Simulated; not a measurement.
# Cd6Zr2, PBE: a self-consistent calculation at fixed positions

Program: an electronic-structure code (development build), plane waves with its own PAW datasets. The cell is strained, with displaced atoms. It was generated, and needn't be a real material.

## Input

Lengths are in Å, energies in eV and positions fractional. Keys for the starting density, mixing and convergence are left out.

```yaml
crystal:
  lattice:
    - [4.404905, 0.038222, -0.007361]
    - [0.038222, 4.46516, 0.015608]
    - [-0.014362, 0.030452, 8.696356]
  atoms:
    - { symbol: Cd, position: [0.98912, 0.533628, 0.247106] }
    - { symbol: Cd, position: [0.977289, 0.500103, 0.748338] }
    - { symbol: Cd, position: [0.520856, 0.045741, 0.200278] }
    - { symbol: Cd, position: [0.596404, 0.968334, 0.725757] }
    - { symbol: Cd, position: [0.539162, 0.511172, 0.00703] }
    - { symbol: Cd, position: [0.519842, 0.488119, 0.500285] }
    - { symbol: Zr, position: [0.032249, 0.002947, 0.02213] }
    - { symbol: Zr, position: [0.068753, 0.00622, 0.452263] }
kpoints:
  mp_grid: { grid: [4, 4, 2], shift: [0.0, 0.5, 0.0] }
magnetization:
  spin_polarized: false
scf:
  occupations: { method: fermi_dirac }
  lower_state_search: "off"
hamiltonian:
  pseudopotentials: { kind: paw }
  xc: pbe
basis:
  ecutwfc: 420
```

## Result

- Free energy: -57893.7310 eV per cell, -7236.7164 eV per atom (its zero depends on the PAW datasets)
- Energy extrapolated to zero smearing: -57893.6406 eV per cell
- Valence electrons: 144
- k-points at the start of the run: 16
- Spin: not polarised

Electrons near each atom are the smooth valence density's integral over a sphere (radii in Å: Cd 1.40, Zr 1.40). The spheres may overlap, only waves up to 11 Å⁻¹ are summed, and the values aren't ionic charges.

| Atom | Electrons |
|---|---|
| Cd 1 | 18.97 |
| Cd 2 | 18.79 |
| Cd 3 | 19.06 |
| Cd 4 | 18.80 |
| Cd 5 | 18.89 |
| Cd 6 | 18.83 |
| Zr 7 | 10.03 |
| Zr 8 | 9.92 |

Long-wave Fourier components of the smooth valence density, as its integral over the cell times exp(-iG·r), in electrons:

| h k l | d, Å | Re | Im |
|---|---|---|---|
| 0 0 1 | 8.696 | 3.46 | -4.86 |
| 0 1 0 | 4.465 | -16.6 | 1.49 |
| 1 0 0 | 4.404 | -13.5 | 15.7 |
| 0 0 2 | 4.348 | -14.1 | -14.5 |
| 0 1 1 | 3.983 | -1.58 | -1.58 |
| 0 1 -1 | 3.960 | 6.58 | 2.84 |
| 1 0 -1 | 3.935 | 7.52 | 3.27 |
| 1 0 1 | 3.924 | -10.5 | 2.10 |
| 1 1 0 | 3.163 | -14.4 | 2.00 |
| 0 1 2 | 3.126 | -14.2 | -10.8 |
| 1 -1 0 | 3.109 | -11.4 | -6.57 |
| 0 1 -2 | 3.104 | -11.8 | 5.33 |
| 1 0 -2 | 3.100 | -27.1 | -23.3 |
| 1 0 2 | 3.089 | -17.4 | 3.26 |

This state isn't known to be the ground state.
